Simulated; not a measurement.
# Tl2AgSnAs4, r2SCAN: a self-consistent calculation at fixed positions

Program: an electronic-structure code (development build), plane waves with its own PAW datasets. The cell is a known structure type with other elements put in, then strained and with its atoms displaced. It was generated, and needn't be a real material.

## Input

Lengths are in Å, energies in eV and positions fractional. Keys for the starting density, mixing and convergence are left out.

```yaml
crystal:
  lattice:
    - [-3.929371, 3.881439, 3.212753]
    - [3.916461, -3.949485, 3.278303]
    - [3.894435, 3.914549, -3.293651]
  atoms:
    - { symbol: Tl, position: [0.508255, 0.00137, 0.509413] }
    - { symbol: Tl, position: [0.995525, 0.493002, 0.507127] }
    - { symbol: Ag, position: [0.501216, 0.507818, 0.994748] }
    - { symbol: Sn, position: [0.001887, 0.999678, 0.990953] }
    - { symbol: As, position: [0.438692, 0.431456, 0.360839] }
    - { symbol: As, position: [0.576921, 0.940219, 0.004374] }
    - { symbol: As, position: [0.061404, 0.062916, 0.635549] }
    - { symbol: As, position: [0.929346, 0.572278, 0.991713] }
kpoints:
  mp_grid: { grid: [4, 4, 4], shift: [0.0, 0.5, 0.5] }
magnetization:
  spin_polarized: false
scf:
  occupations: { method: fermi_dirac }
  lower_state_search: "off"
hamiltonian:
  pseudopotentials: { kind: paw }
  xc: r2scan
basis:
  ecutwfc: 500
```

## Result

- Free energy: -56015.2840 eV per cell, -7001.9105 eV per atom (its zero depends on the PAW datasets)
- Energy extrapolated to zero smearing: -56015.1825 eV per cell
- Valence electrons: 119
- k-points at the start of the run: 32
- Spin: not polarised

Electrons near each atom are the smooth valence density's integral over a sphere (radii in Å: Tl 1.40, Ag 1.40, Sn 1.40, As 1.40). The spheres may overlap, only waves up to 11 Å⁻¹ are summed, and the values aren't ionic charges.

| Atom | Electrons |
|---|---|
| Tl 1 | 11.20 |
| Tl 2 | 11.21 |
| Ag 3 | 18.16 |
| Sn 4 | 12.44 |
| As 5 | 13.91 |
| As 6 | 13.93 |
| As 7 | 13.96 |
| As 8 | 13.93 |

Long-wave Fourier components of the smooth valence density, as its integral over the cell times exp(-iG·r), in electrons:

| h k l | d, Å | Re | Im |
|---|---|---|---|
| 1 -1 0 | 5.542 | 16.6 | 0.35 |
| 0 0 1 | 5.492 | 16.3 | 2.41 |
| 0 1 -1 | 5.040 | -4.38 | 1.19 |
| 1 0 -1 | 5.002 | -4.84 | -2.00 |
| 0 1 0 | 4.982 | -4.42 | 0.33 |
| 1 0 0 | 4.937 | -4.81 | 2.59 |
| 1 -1 -1 | 3.905 | 11.8 | 0.14 |
| 1 -1 1 | 3.897 | 12.1 | -0.24 |
| 1 1 -1 | 3.245 | -5.29 | 0.47 |
| 1 -2 1 | 3.103 | -5.66 | 27.1 |
| 1 -2 0 | 3.091 | -5.32 | 26.9 |
| 0 1 -2 | 3.090 | -3.75 | 29.9 |
| 1 0 -2 | 3.083 | -3.79 | 27.8 |
| 2 -1 -1 | 3.076 | -5.09 | -29.6 |

This state isn't known to be the ground state.
